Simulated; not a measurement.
# Ge2O8Cd2Li4, a composed functional: a self-consistent calculation at fixed positions

Program: an electronic-structure code (development build), plane waves with its own PAW datasets. The cell is strained, with displaced atoms. It was generated, and needn't be a real material.

## Input

Lengths are in Å, energies in eV and positions fractional. Keys for the starting density, mixing and convergence are left out.

```yaml
crystal:
  lattice:
    - [6.555293, -0.039952, 0.053788]
    - [-0.032912, 5.38054, -0.040647]
    - [0.041556, -0.03812, 5.200397]
  atoms:
    - { symbol: Ge, position: [0.458207, 0.217028, 0.012557] }
    - { symbol: Ge, position: [0.995426, 0.795419, 0.488727] }
    - { symbol: O, position: [0.512568, 0.192171, 0.369834] }
    - { symbol: O, position: [0.004859, 0.810223, 0.884383] }
    - { symbol: O, position: [0.281712, 0.36104, 0.916402] }
    - { symbol: O, position: [0.221583, 0.665378, 0.347768] }
    - { symbol: O, position: [0.675577, 0.315883, 0.836237] }
    - { symbol: O, position: [0.791393, 0.636497, 0.368314] }
    - { symbol: Cd, position: [0.001562, 0.119044, 0.010597] }
    - { symbol: Cd, position: [0.513767, 0.797884, 0.492107] }
    - { symbol: Li, position: [0.251142, 0.351863, 0.511031] }
    - { symbol: Li, position: [0.262592, 0.682477, 0.020876] }
    - { symbol: Li, position: [0.774896, 0.313727, 0.507364] }
    - { symbol: Li, position: [0.751061, 0.680821, 0.002854] }
    - { symbol: O, position: [0.004111, 0.185136, 0.444884] }
    - { symbol: O, position: [0.463807, 0.838443, 0.979082] }
kpoints:
  mp_grid: { grid: [3, 4, 4], shift: [0.0, 0.0, 0.5] }
magnetization:
  spin_polarized: false
scf:
  occupations: { method: fermi_dirac }
  lower_state_search: "off"
hamiltonian:
  pseudopotentials: { kind: paw }
  xc: { exchange: r2scan, correlation: pbe }
basis:
  ecutwfc: 500
```

## Result

- Free energy: -30513.4278 eV per cell, -1907.0892 eV per atom (its zero depends on the PAW datasets)
- Energy extrapolated to zero smearing: -30513.4278 eV per cell
- Valence electrons: 128
- k-points at the start of the run: 24
- Spin: not polarised

Electrons near each atom are the smooth valence density's integral over a sphere (radii in Å: Ge 1.40, O 0.95, Cd 1.40, Li 1.40). The spheres may overlap, only waves up to 11 Å⁻¹ are summed, and the values aren't ionic charges.

| Atom | Electrons |
|---|---|
| Ge 1 | 15.28 |
| Ge 2 | 13.98 |
| O 3 | 5.70 |
| O 4 | 5.84 |
| O 5 | 6.07 |
| O 6 | 5.79 |
| O 7 | 5.76 |
| O 8 | 5.84 |
| Cd 9 | 19.21 |
| Cd 10 | 18.69 |
| Li 11 | 3.64 |
| Li 12 | 5.82 |
| Li 13 | 4.76 |
| Li 14 | 3.49 |
| O 15 | 5.66 |
| O 16 | 5.70 |

Long-wave Fourier components of the smooth valence density, as the integral over the cell of the density times exp(-iG·r), in electrons:

| h k l | d, Å | Re | Im |
|---|---|---|---|
| 1 0 0 | 6.554 | -0.55 | -3.29 |
| 0 1 0 | 5.380 | 16.1 | 3.84 |
| 0 0 1 | 5.199 | 1.43 | -6.41 |
| 1 -1 0 | 4.183 | 9.19 | 0.42 |
| 1 1 0 | 4.134 | 5.75 | 0.32 |
| 1 0 1 | 4.106 | 1.63 | -8.25 |
| 1 0 -1 | 4.042 | 5.23 | -8.89 |
| 0 1 -1 | 3.767 | 2.89 | -32.4 |
| 0 1 1 | 3.712 | 10.9 | -33.5 |
| 1 -1 1 | 3.294 | 12.8 | -2.52 |
| 2 0 0 | 3.277 | 41.4 | 3.25 |
| 1 1 -1 | 3.238 | 9.75 | 1.30 |
| 1 1 1 | 3.234 | 6.90 | 9.00 |
| 1 -1 -1 | 3.225 | 10.2 | -6.71 |

This state isn't known to be the ground state.
